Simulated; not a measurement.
# Sn2Lu2Au2Cu4BiMg, PBE: a self-consistent calculation at fixed positions

Program: an electronic-structure code (development build), plane waves with its own PAW datasets. The cell is a stack of two films. It was generated, and needn't be a real material.

## Input

Lengths are in Å, energies in eV and positions fractional. Keys for the starting density, mixing and convergence are left out.

```yaml
crystal:
  lattice:
    - [4.901458, 0.04919, 0.047028]
    - [2.493329, 4.228312, 0.057357]
    - [0.118159, 0.098185, 12.469105]
  atoms:
    - { symbol: Sn, position: [0.206535, 0.565996, 0.052533] }
    - { symbol: Sn, position: [0.472633, 0.942564, 0.333627] }
    - { symbol: Lu, position: [0.819406, 0.302239, 0.218227] }
    - { symbol: Lu, position: [0.167202, 0.592467, 0.486801] }
    - { symbol: Au, position: [0.444263, 0.935088, 0.133048] }
    - { symbol: Au, position: [0.829168, 0.248379, 0.428056] }
    - { symbol: Cu, position: [0.412094, 0.651574, 0.786394], spin: 1.0 }
    - { symbol: Cu, position: [0.45528, 0.113311, 0.7724], spin: 1.0 }
    - { symbol: Cu, position: [0.941214, 0.598799, 0.74504], spin: 1.0 }
    - { symbol: Cu, position: [0.620006, 0.717411, 0.954207], spin: 1.0 }
    - { symbol: Bi, position: [0.950092, 0.050125, 0.911777] }
    - { symbol: Mg, position: [0.874417, 0.134135, 0.604232] }
kpoints:
  mp_grid: { grid: [4, 4, 2], shift: [0.0, 0.5, 0.5] }
magnetization:
  spin_polarized: true
scf:
  occupations: { method: fermi_dirac }
hamiltonian:
  pseudopotentials: { kind: paw }
  xc: pbe
basis:
  ecutwfc: 420
```

## Result

- Free energy: -108632.1334 eV per cell, -9052.6778 eV per atom (its zero depends on the PAW datasets)
- Energy extrapolated to zero smearing: -108632.0458 eV per cell
- Valence electrons: 217
- k-points at the start of the run: 16
- Spin: collinear, with every site's spin moment under 0.01 μB

Electrons near each atom are the smooth valence density's integral over a sphere (radii in Å: Sn 1.40, Lu 1.40, Au 1.40, Cu 1.40, Bi 1.40, Mg 1.40). The spheres may overlap, only waves up to 11 Å⁻¹ are summed, and the values aren't ionic charges.

| Atom | Electrons |
|---|---|
| Sn 1 | 12.32 |
| Sn 2 | 12.41 |
| Lu 3 | 22.94 |
| Lu 4 | 22.82 |
| Au 5 | 18.10 |
| Au 6 | 18.16 |
| Cu 7 | 18.64 |
| Cu 8 | 18.53 |
| Cu 9 | 18.47 |
| Cu 10 | 18.65 |
| Bi 11 | 12.93 |
| Mg 12 | 9.28 |

Long-wave Fourier components of the smooth valence density, as its integral over the cell times exp(-iG·r), in electrons:

| h k l | d, Å | Re | Im |
|---|---|---|---|
| 0 0 1 | 12.466 | 11.0 | 10.6 |
| 0 0 2 | 6.233 | -14.2 | 18.5 |
| 1 1 0 | 4.271 | 4.95 | -15.9 |
| 0 1 0 | 4.203 | -7.79 | 9.97 |
| 1 0 0 | 4.197 | -6.50 | 9.99 |
| 0 0 3 | 4.155 | -32.4 | -33.6 |
| 1 1 1 | 4.071 | -38.9 | -37.3 |
| 1 1 -1 | 4.010 | 8.58 | -11.6 |
| 0 1 1 | 4.002 | -14.8 | 12.5 |
| 1 0 1 | 3.988 | -17.1 | 0.75 |
| 1 0 -1 | 3.968 | -40.9 | 6.68 |
| 0 1 -1 | 3.964 | 37.2 | 32.8 |
| 1 1 2 | 3.564 | 22.5 | 27.2 |
| 0 1 2 | 3.510 | -16.7 | 20.0 |

This state isn't known to be the ground state.
